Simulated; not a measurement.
# Tl8S16In8, r2SCAN: a self-consistent calculation at fixed positions

Program: an electronic-structure code (development build), plane waves with its own PAW datasets. The cell is strained, with displaced atoms. It was generated, and needn't be a real material.

## Input

Lengths are in Å, energies in eV and positions fractional. Keys for the starting density, mixing and convergence are left out.

```yaml
crystal:
  lattice:
    - [7.493911, -0.074015, 0.043305]
    - [-3.811055, 6.796827, -0.088825]
    - [0.084734, -0.15177, 14.770704]
  atoms:
    - { symbol: Tl, position: [0.167018, 0.335403, 0.501037] }
    - { symbol: Tl, position: [0.169522, 0.831447, 0.494741] }
    - { symbol: Tl, position: [0.661697, 0.316174, 0.494818] }
    - { symbol: Tl, position: [0.677283, 0.861263, 0.504723] }
    - { symbol: S, position: [0.965952, 0.952653, 0.330809] }
    - { symbol: S, position: [0.014115, 0.520145, 0.326212] }
    - { symbol: S, position: [0.490338, 0.982872, 0.330216] }
    - { symbol: S, position: [0.500798, 0.49316, 0.3405] }
    - { symbol: S, position: [0.027064, 0.018517, 0.665496] }
    - { symbol: S, position: [0.012597, 0.516283, 0.663726] }
    - { symbol: S, position: [0.490695, 0.998014, 0.669822] }
    - { symbol: S, position: [0.496512, 0.522991, 0.665659] }
    - { symbol: S, position: [0.163185, 0.331348, 0.170269] }
    - { symbol: S, position: [0.158128, 0.845677, 0.152794] }
    - { symbol: S, position: [0.649616, 0.327056, 0.157528] }
    - { symbol: S, position: [0.647532, 0.820144, 0.171874] }
    - { symbol: S, position: [0.176693, 0.345241, 0.840649] }
    - { symbol: S, position: [0.160505, 0.817872, 0.833307] }
    - { symbol: S, position: [0.680131, 0.335637, 0.838357] }
    - { symbol: S, position: [0.704022, 0.841223, 0.835914] }
    - { symbol: Tl, position: [0.003045, 0.007782, 0.001059] }
    - { symbol: Tl, position: [0.999704, 0.499791, 0.993949] }
    - { symbol: Tl, position: [0.5186, 0.019515, 0.994166] }
    - { symbol: Tl, position: [0.48384, 0.491845, 0.001046] }
    - { symbol: In, position: [0.337704, 0.171222, 0.252756] }
    - { symbol: In, position: [0.339725, 0.684498, 0.250413] }
    - { symbol: In, position: [0.842585, 0.159387, 0.244166] }
    - { symbol: In, position: [0.827088, 0.665059, 0.248474] }
    - { symbol: In, position: [0.337633, 0.165827, 0.7501] }
    - { symbol: In, position: [0.34383, 0.662946, 0.743303] }
    - { symbol: In, position: [0.833125, 0.161809, 0.745252] }
    - { symbol: In, position: [0.821036, 0.647258, 0.755154] }
kpoints:
  mp_grid: { grid: [3, 3, 2], shift: [0.0, 0.5, 0.5] }
magnetization:
  spin_polarized: false
scf:
  occupations: { method: fermi_dirac }
  lower_state_search: "off"
hamiltonian:
  pseudopotentials: { kind: paw }
  xc: r2scan
basis:
  ecutwfc: 500
```

## Result

- Free energy: -151072.9950 eV per cell, -4721.0311 eV per atom (its zero depends on the PAW datasets)
- Energy extrapolated to zero smearing: -151072.9937 eV per cell
- Valence electrons: 304
- k-points at the start of the run: 9
- Spin: not polarised

Electrons near each atom are the smooth valence density's integral over a sphere (radii in Å: Tl 1.40, S 1.32, In 1.40). The spheres may overlap, only waves up to 11 Å⁻¹ are summed, and the values aren't ionic charges.

| Atom | Electrons |
|---|---|
| Tl 1 | 11.15 |
| Tl 2 | 11.15 |
| Tl 3 | 11.14 |
| Tl 4 | 11.15 |
| S 5 | 5.51 |
| S 6 | 5.45 |
| S 7 | 5.50 |
| S 8 | 5.40 |
| S 9 | 5.44 |
| S 10 | 5.43 |
| S 11 | 5.49 |
| S 12 | 5.54 |
| S 13 | 5.47 |
| S 14 | 5.37 |
| S 15 | 5.39 |
| S 16 | 5.54 |
| S 17 | 5.38 |
| S 18 | 5.40 |
| S 19 | 5.45 |
| S 20 | 5.44 |
| Tl 21 | 11.16 |
| Tl 22 | 11.16 |
| Tl 23 | 11.15 |
| Tl 24 | 11.15 |
| In 25 | 11.51 |
| In 26 | 11.73 |
| In 27 | 11.51 |
| In 28 | 11.70 |
| In 29 | 11.56 |
| In 30 | 11.69 |
| In 31 | 11.49 |
| In 32 | 11.63 |

Long-wave Fourier components of the smooth valence density, as the integral over the cell of the density times exp(-iG·r), in electrons:

| h k l | d, Å | Re | Im |
|---|---|---|---|
| 0 0 1 | 14.768 | 0.91 | 0.26 |
| 0 0 2 | 7.384 | -42.1 | 0.39 |
| 0 1 0 | 6.758 | 1.96 | -0.58 |
| 1 -1 0 | 6.607 | -0.33 | 1.59 |
| 1 0 0 | 6.500 | -1.20 | 0.02 |
| 0 1 -1 | 6.192 | -4.46 | -0.13 |
| 0 1 1 | 6.099 | -0.29 | -4.80 |
| 1 -1 1 | 6.076 | 0.86 | -2.90 |
| 1 -1 -1 | 5.987 | 3.39 | -0.55 |
| 1 0 1 | 5.950 | 1.28 | 1.82 |
| 1 0 -1 | 5.949 | 1.41 | 1.26 |
| 0 1 -2 | 5.036 | 3.08 | -3.78 |
| 1 -1 2 | 4.973 | 1.06 | -0.30 |
| 0 1 2 | 4.936 | 0.03 | -7.16 |

This state isn't known to be the ground state.
